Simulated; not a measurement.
# K4H4O4, a composed functional: a self-consistent calculation at fixed positions

Program: an electronic-structure code (development build), plane waves with its own PAW datasets. The cell is a known structure type with other elements put in, at an estimated volume, with no exact symmetry. It was generated, and needn't be a real material.

## Input

Lengths are in Å, energies in eV and positions fractional. Keys for the starting density, mixing and convergence are left out.

```yaml
crystal:
  lattice:
    - [6.04242458, -0.01218402, 0.04855866]
    - [-0.00813656, 4.07547636, 0.00956403]
    - [-2.69052324, 0.0231091, 6.98998402]
  atoms:
    - { symbol: K, position: [0.77753, 0.236238, 0.052969] }
    - { symbol: K, position: [0.743791, 0.745223, 0.451594] }
    - { symbol: K, position: [0.222587, 0.739934, 0.932101] }
    - { symbol: K, position: [0.269416, 0.235228, 0.562877] }
    - { symbol: H, position: [0.308305, 0.14373, 0.240106] }
    - { symbol: H, position: [0.197983, 0.635177, 0.261477] }
    - { symbol: H, position: [0.698952, 0.837701, 0.759969] }
    - { symbol: H, position: [0.818931, 0.360789, 0.737411] }
    - { symbol: O, position: [0.453998, 0.256254, 0.209633] }
    - { symbol: O, position: [0.041101, 0.767136, 0.274006] }
    - { symbol: O, position: [0.540294, 0.736543, 0.791598] }
    - { symbol: O, position: [0.941881, 0.254568, 0.707902] }
kpoints:
  mp_grid: { grid: [3, 5, 3], shift: [0.0, 0.5, 0.5] }
magnetization:
  spin_polarized: false
scf:
  occupations: { method: cold, width: 0.0565 }
  lower_state_search: "off"
hamiltonian:
  pseudopotentials: { kind: paw }
  xc: { exchange: r2scan, correlation: pbesol }
basis:
  ecutwfc: 500
```

## Result

- Free energy: -8532.7057 eV per cell, -711.0588 eV per atom (its zero depends on the PAW datasets)
- Energy extrapolated to zero smearing: -8532.7057 eV per cell
- Valence electrons: 64
- k-points at the start of the run: 23
- Spin: not polarised

Electrons near each atom are the smooth valence density's integral over a sphere (radii in Å: K 1.40, H 0.66, O 0.95). The spheres may overlap, only waves up to 11 Å⁻¹ are summed, and the values aren't ionic charges.

| Atom | Electrons |
|---|---|
| K 1 | 7.88 |
| K 2 | 7.88 |
| K 3 | 7.88 |
| K 4 | 7.87 |
| H 5 | 0.83 |
| H 6 | 0.77 |
| H 7 | 0.75 |
| H 8 | 1.12 |
| O 9 | 5.71 |
| O 10 | 5.69 |
| O 11 | 5.68 |
| O 12 | 5.86 |

Long-wave Fourier components of the smooth valence density, as its integral over the cell times exp(-iG·r), in electrons:

| h k l | d, Å | Re | Im |
|---|---|---|---|
| 0 0 1 | 7.011 | 0.41 | 1.16 |
| 1 0 0 | 5.657 | 1.23 | 0.43 |
| 1 0 -1 | 5.434 | -2.66 | 0.00 |
| 0 1 0 | 4.075 | 0.20 | -0.01 |
| 1 0 1 | 3.798 | -1.49 | -0.69 |
| 1 0 -2 | 3.600 | 0.02 | 1.86 |
| 0 1 1 | 3.531 | -0.52 | -0.77 |
| 0 1 -1 | 3.516 | 0.01 | 1.20 |
| 0 0 2 | 3.506 | -3.17 | -1.02 |
| 1 -1 0 | 3.310 | 0.19 | -0.61 |
| 1 1 0 | 3.303 | 0.56 | 0.38 |
| 1 -1 -1 | 3.269 | -1.02 | 2.47 |
| 1 1 -1 | 3.252 | 0.81 | 1.27 |
| 2 0 -1 | 3.017 | 1.04 | 0.11 |

This state isn't known to be the ground state.
